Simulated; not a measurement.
# Yb2Zn2Sn2, r2SCAN: a self-consistent calculation at fixed positions

Program: an electronic-structure code (development build), plane waves with its own PAW datasets. The cell matches entry 1527807 of the Crystallography Open Database, at 0.995 times its volume per atom.

## Input

Lengths are in Å, energies in eV and positions fractional. Keys for the starting density, mixing and convergence are left out.

```yaml
crystal:
  lattice:
    - [2.320365, 4.018988, 0.0]
    - [-2.320365, 4.018988, 0.0]
    - [0.0, 0.0, 7.462701]
  atoms:
    - { symbol: Yb, position: [0.0, 0.0, 0.25] }
    - { symbol: Yb, position: [0.0, 0.0, 0.75] }
    - { symbol: Zn, position: [0.3333, 0.3334, 0.0619] }
    - { symbol: Zn, position: [0.6666, 0.6667, 0.5619] }
    - { symbol: Sn, position: [0.3333, 0.3334, 0.4778] }
    - { symbol: Sn, position: [0.6666, 0.6667, 0.9778] }
kpoints:
  mp_grid: { grid: [5, 5, 3], shift: [0.0, 0.0, 0.0] }
magnetization:
  spin_polarized: false
scf:
  occupations: { method: fermi_dirac }
  lower_state_search: standard
hamiltonian:
  pseudopotentials: { kind: paw }
  xc: r2scan
basis:
  ecutwfc: 500
```

## Result

- Free energy: -46344.0222 eV per cell, -7724.0037 eV per atom (its zero depends on the PAW datasets)
- Energy extrapolated to zero smearing: -46343.9391 eV per cell
- Valence electrons: 100
- k-points at the start of the run: 24
- Spin: not polarised

Electrons near each atom are the smooth valence density's integral over a sphere (radii in Å: Yb 1.40, Zn 1.40, Sn 1.40). The spheres may overlap, only waves up to 11 Å⁻¹ are summed, and the values aren't ionic charges.

| Atom | Electrons |
|---|---|
| Yb 1 | 22.03 |
| Yb 2 | 22.03 |
| Zn 3 | 11.28 |
| Zn 4 | 11.28 |
| Sn 5 | 12.37 |
| Sn 6 | 12.37 |

Long-wave Fourier components of the smooth valence density, as its integral over the cell times exp(-iG·r), in electrons:

| h k l | d, Å | Re | Im |
|---|---|---|---|
| 0 1 0 | 4.019 | 18.1 | 0.01 |
| 1 0 0 | 4.019 | 18.1 | -0.01 |
| 1 1 0 | 4.019 | 18.1 | 0.00 |
| 0 0 2 | 3.731 | -4.77 | -7.92 |
| 0 1 1 | 3.538 | -8.33 | 1.29 |
| 0 1 -1 | 3.538 | 8.33 | 1.29 |
| 1 0 1 | 3.538 | -8.33 | 1.29 |
| 1 0 -1 | 3.538 | 8.33 | 1.29 |
| 1 1 1 | 3.538 | 8.33 | -1.29 |
| 1 1 -1 | 3.538 | -8.33 | -1.29 |
| 0 1 2 | 2.735 | -43.9 | 3.54 |
| 0 1 -2 | 2.735 | -43.9 | -3.54 |
| 1 0 2 | 2.735 | -43.9 | 3.54 |
| 1 0 -2 | 2.735 | -43.9 | -3.54 |

This state isn't known to be the ground state.
